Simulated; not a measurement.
# Cs2La2Zn2Te6, PBE: a self-consistent calculation at fixed positions

Program: an electronic-structure code (development build), plane waves with its own PAW datasets. The cell is a slab in vacuum. It was generated, and needn't be a real material.

## Input

Lengths are in Å, energies in eV and positions fractional. Keys for the starting density, mixing and convergence are left out.

```yaml
crystal:
  lattice:
    - [9.060161, 0.0, 0.0]
    - [1.284752, -4.458123, 0.0]
    - [0.0, 0.0, 19.356752]
  atoms:
    - { symbol: Cs, position: [0.590925, 0.681688, 0.449838] }
    - { symbol: Cs, position: [0.511347, 0.257061, 0.135477] }
    - { symbol: La, position: [0.08289, 0.946445, 0.609838] }
    - { symbol: La, position: [0.034153, 0.948132, 0.29301] }
    - { symbol: Zn, position: [0.138497, 0.457859, 0.458468] }
    - { symbol: Zn, position: [0.955962, 0.509158, 0.130995] }
    - { symbol: Te, position: [0.327982, 0.290237, 0.574351] }
    - { symbol: Te, position: [0.774032, 0.598758, 0.257397] }
    - { symbol: Te, position: [0.743674, 0.604771, 0.020896] }
    - { symbol: Te, position: [0.30858, 0.331809, 0.336828] }
    - { symbol: Te, position: [0.954298, 0.000486, 0.45439] }
    - { symbol: Te, position: [0.139795, 0.90966, 0.14136] }
kpoints:
  mp_grid: { grid: [2, 4, 1], shift: [0.0, 0.0, 0.0] }
magnetization:
  spin_polarized: false
scf:
  occupations: { method: fermi_dirac }
  lower_state_search: "off"
hamiltonian:
  pseudopotentials: { kind: paw }
  xc: pbe
basis:
  ecutwfc: 420
```

## Result

- Free energy: -72368.5028 eV per cell, -6030.7086 eV per atom (its zero depends on the PAW datasets)
- Energy extrapolated to zero smearing: -72368.3600 eV per cell
- Valence electrons: 160
- k-points at the start of the run: 6
- Spin: not polarised

Electrons near each atom are the smooth valence density's integral over a sphere (radii in Å: Cs 1.40, La 1.40, Zn 1.40, Te 1.40). The spheres may overlap, only waves up to 11 Å⁻¹ are summed, and the values aren't ionic charges.

| Atom | Electrons |
|---|---|
| Cs 1 | 6.68 |
| Cs 2 | 6.68 |
| La 3 | 8.16 |
| La 4 | 8.12 |
| Zn 5 | 11.07 |
| Zn 6 | 10.96 |
| Te 7 | 14.12 |
| Te 8 | 14.12 |
| Te 9 | 13.96 |
| Te 10 | 14.09 |
| Te 11 | 14.19 |
| Te 12 | 14.13 |

Long-wave Fourier components of the smooth valence density, as the integral over the cell of the density times exp(-iG·r), in electrons:

| h k l | d, Å | Re | Im |
|---|---|---|---|
| 0 0 1 | 19.357 | -29.3 | -65.5 |
| 0 0 2 | 9.678 | 19.3 | -21.1 |
| 1 0 0 | 8.706 | 34.5 | -12.3 |
| 1 0 1 | 7.940 | -0.69 | 14.6 |
| 1 0 -1 | 7.940 | -12.0 | 50.6 |
| 1 0 2 | 6.473 | -5.23 | -6.72 |
| 1 0 -2 | 6.473 | 7.93 | 6.87 |
| 0 0 3 | 6.452 | -10.8 | -5.84 |
| 1 0 3 | 5.184 | -11.8 | -1.41 |
| 1 0 -3 | 5.184 | -20.4 | 18.3 |
| 0 0 4 | 4.839 | -5.83 | -6.61 |
| 1 1 0 | 4.506 | -14.4 | 1.69 |
| 0 1 0 | 4.458 | -16.0 | 0.41 |
| 1 1 1 | 4.389 | -6.60 | -19.1 |

This state isn't known to be the ground state.
